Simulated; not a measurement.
# Sc2S2Cu, B3LYP: a self-consistent calculation at fixed positions

Program: an electronic-structure code (development build), plane waves with its own PAW datasets. The cell is a known structure type with other elements put in, then strained and with its atoms displaced. It was generated, and needn't be a real material.

## Input

Lengths are in Å, energies in eV and positions fractional. Keys for the starting density, mixing and convergence are left out.

```yaml
crystal:
  lattice:
    - [0.01341, 3.533904, 0.011036]
    - [4.510562, 0.017148, -0.035675]
    - [2.307776, 1.757413, -5.831706]
  atoms:
    - { symbol: Sc, position: [0.732808, 0.738511, 0.528563] }
    - { symbol: Sc, position: [0.298063, 0.278289, 0.427609] }
    - { symbol: S, position: [0.655801, 0.130517, 0.681459] }
    - { symbol: S, position: [0.338416, 0.862659, 0.290813] }
    - { symbol: Cu, position: [0.021239, 0.988463, 0.004883], spin: 1.0 }
kpoints:
  mp_grid: { grid: [3, 3, 2], shift: [0, 0, 0] }
magnetization:
  spin_polarized: true
scf:
  occupations: { method: fermi_dirac }
hamiltonian:
  pseudopotentials: { kind: paw }
  xc: b3lyp
basis:
  ecutwfc: 420
```

## Result

The hybrid ran on the mesh above. Its free energy and density were then corrected to a 5×4×3 mesh, by adding the change that a BLYP run showed between the two meshes.

- Free energy: -12731.3228 eV per cell, -2546.2646 eV per atom (its zero depends on the PAW datasets)
- Valence electrons: 53
- k-points at the start of the run: 10
- Spin: collinear
- Total spin moment of the cell: about 0.2 μB

Electrons near each atom are the smooth valence density's integral over a sphere (radii in Å: Sc 1.40, S 1.32, Cu 1.40). The spheres may overlap, only waves up to 11 Å⁻¹ are summed, and the values aren't ionic charges. The spin moments are the program's own, from other spheres that don't overlap.

| Atom | Electrons | Spin moment, μB |
|---|---|---|
| Sc 1 | 10.32 | 0.04 |
| Sc 2 | 10.24 | 0.04 |
| S 3 | 5.79 | 0.01 |
| S 4 | 5.92 | 0.01 |
| Cu 5 | 18.32 | 0.01 |

Long-wave Fourier components of the smooth valence density, as its integral over the cell times exp(-iG·r), in electrons:

| h k l | d, Å | Re | Im |
|---|---|---|---|
| 0 0 1 | 5.819 | -3.18 | -3.24 |
| 0 1 1 | 4.228 | 17.1 | 0.84 |
| 0 1 0 | 4.183 | 19.7 | 1.41 |
| 1 0 0 | 3.387 | 8.98 | -1.84 |
| 1 0 1 | 3.375 | 9.81 | -3.00 |
| 0 1 2 | 2.964 | 15.3 | 0.49 |
| 0 1 -1 | 2.918 | 14.7 | 0.80 |
| 0 0 2 | 2.909 | 20.5 | 1.22 |
| 1 1 1 | 2.792 | 21.3 | -2.07 |
| 1 -1 0 | 2.771 | 20.9 | -3.40 |
| 1 0 -1 | 2.621 | 23.2 | -2.98 |
| 1 0 2 | 2.604 | 21.9 | -1.10 |
| 1 1 2 | 2.522 | 4.59 | -2.60 |
| 1 -1 -1 | 2.516 | 5.21 | -0.69 |

This state isn't known to be the ground state.
